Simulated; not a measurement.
# Ca2O10CsTa3, PBE: a self-consistent calculation at fixed positions

Program: an electronic-structure code (development build), plane waves with its own PAW datasets. The cell is a known structure type with other elements put in, then strained and with its atoms displaced. It was generated, and needn't be a real material.

## Input

Lengths are in Å, energies in eV and positions fractional. Keys for the starting density, mixing and convergence are left out.

```yaml
crystal:
  lattice:
    - [3.816702, 0.031123, 0.008952]
    - [0.031123, 3.891948, 0.028741]
    - [0.034914, 0.112094, 15.087899]
  atoms:
    - { symbol: Ca, position: [0.508624, 0.489869, 0.156425] }
    - { symbol: Ca, position: [0.487383, 0.485727, 0.852531] }
    - { symbol: O, position: [0.007721, 0.991034, 0.406165] }
    - { symbol: O, position: [0.023669, 0.987261, 0.589891] }
    - { symbol: O, position: [0.001952, 0.486593, 0.267929] }
    - { symbol: O, position: [0.499967, 0.003277, 0.25867] }
    - { symbol: O, position: [0.981271, 0.519926, 0.733705] }
    - { symbol: O, position: [0.487137, 0.990302, 0.737193] }
    - { symbol: O, position: [0.984048, 0.478803, 0.993513] }
    - { symbol: O, position: [0.475932, 0.993493, 0.001048] }
    - { symbol: O, position: [0.996501, 0.992371, 0.125988] }
    - { symbol: O, position: [5.0e-05, 0.044895, 0.886328] }
    - { symbol: Cs, position: [0.470401, 0.495044, 0.496858] }
    - { symbol: Ta, position: [0.005227, 0.022097, 0.005056] }
    - { symbol: Ta, position: [0.005487, 0.985929, 0.280802] }
    - { symbol: Ta, position: [0.982944, 0.001199, 0.719808] }
kpoints:
  mp_grid: { grid: [5, 5, 2], shift: [0.0, 0.0, 0.5] }
magnetization:
  spin_polarized: false
scf:
  occupations: { method: fermi_dirac }
  lower_state_search: "off"
hamiltonian:
  pseudopotentials: { kind: paw }
  xc: pbe
basis:
  ecutwfc: 420
```

## Result

- Free energy: -44793.2215 eV per cell, -2799.5763 eV per atom (its zero depends on the PAW datasets)
- Energy extrapolated to zero smearing: -44793.2214 eV per cell
- Valence electrons: 128
- k-points at the start of the run: 25
- Spin: not polarised

Electrons near each atom are the smooth valence density's integral over a sphere (radii in Å: Ca 1.40, O 0.95, Cs 1.40, Ta 1.40). The spheres may overlap, only waves up to 11 Å⁻¹ are summed, and the values aren't ionic charges.

| Atom | Electrons |
|---|---|
| Ca 1 | 8.41 |
| Ca 2 | 8.36 |
| O 3 | 5.63 |
| O 4 | 5.57 |
| O 5 | 5.84 |
| O 6 | 5.87 |
| O 7 | 5.83 |
| O 8 | 5.86 |
| O 9 | 5.89 |
| O 10 | 5.91 |
| O 11 | 5.83 |
| O 12 | 5.84 |
| Cs 13 | 6.72 |
| Ta 14 | 13.24 |
| Ta 15 | 12.12 |
| Ta 16 | 12.01 |

Long-wave Fourier components of the smooth valence density, as its integral over the cell times exp(-iG·r), in electrons:

| h k l | d, Å | Re | Im |
|---|---|---|---|
| 0 0 1 | 15.086 | 18.8 | -1.11 |
| 0 0 2 | 7.543 | -13.7 | 0.26 |
| 0 0 3 | 5.029 | 11.0 | 1.43 |
| 0 1 0 | 3.891 | 27.2 | -2.22 |
| 1 0 0 | 3.816 | 27.1 | -1.70 |
| 0 1 1 | 3.781 | 1.40 | -4.39 |
| 0 0 4 | 3.772 | 25.8 | 2.64 |
| 0 1 -1 | 3.755 | 0.50 | -3.02 |
| 1 0 1 | 3.704 | -0.10 | 0.77 |
| 1 0 -1 | 3.696 | 0.55 | 1.08 |
| 0 1 2 | 3.479 | 0.22 | -3.97 |
| 0 1 -2 | 3.438 | -3.51 | -0.45 |
| 1 0 2 | 3.412 | -0.26 | -2.03 |
| 1 0 -2 | 3.399 | -1.97 | -2.34 |

This state isn't known to be the ground state.
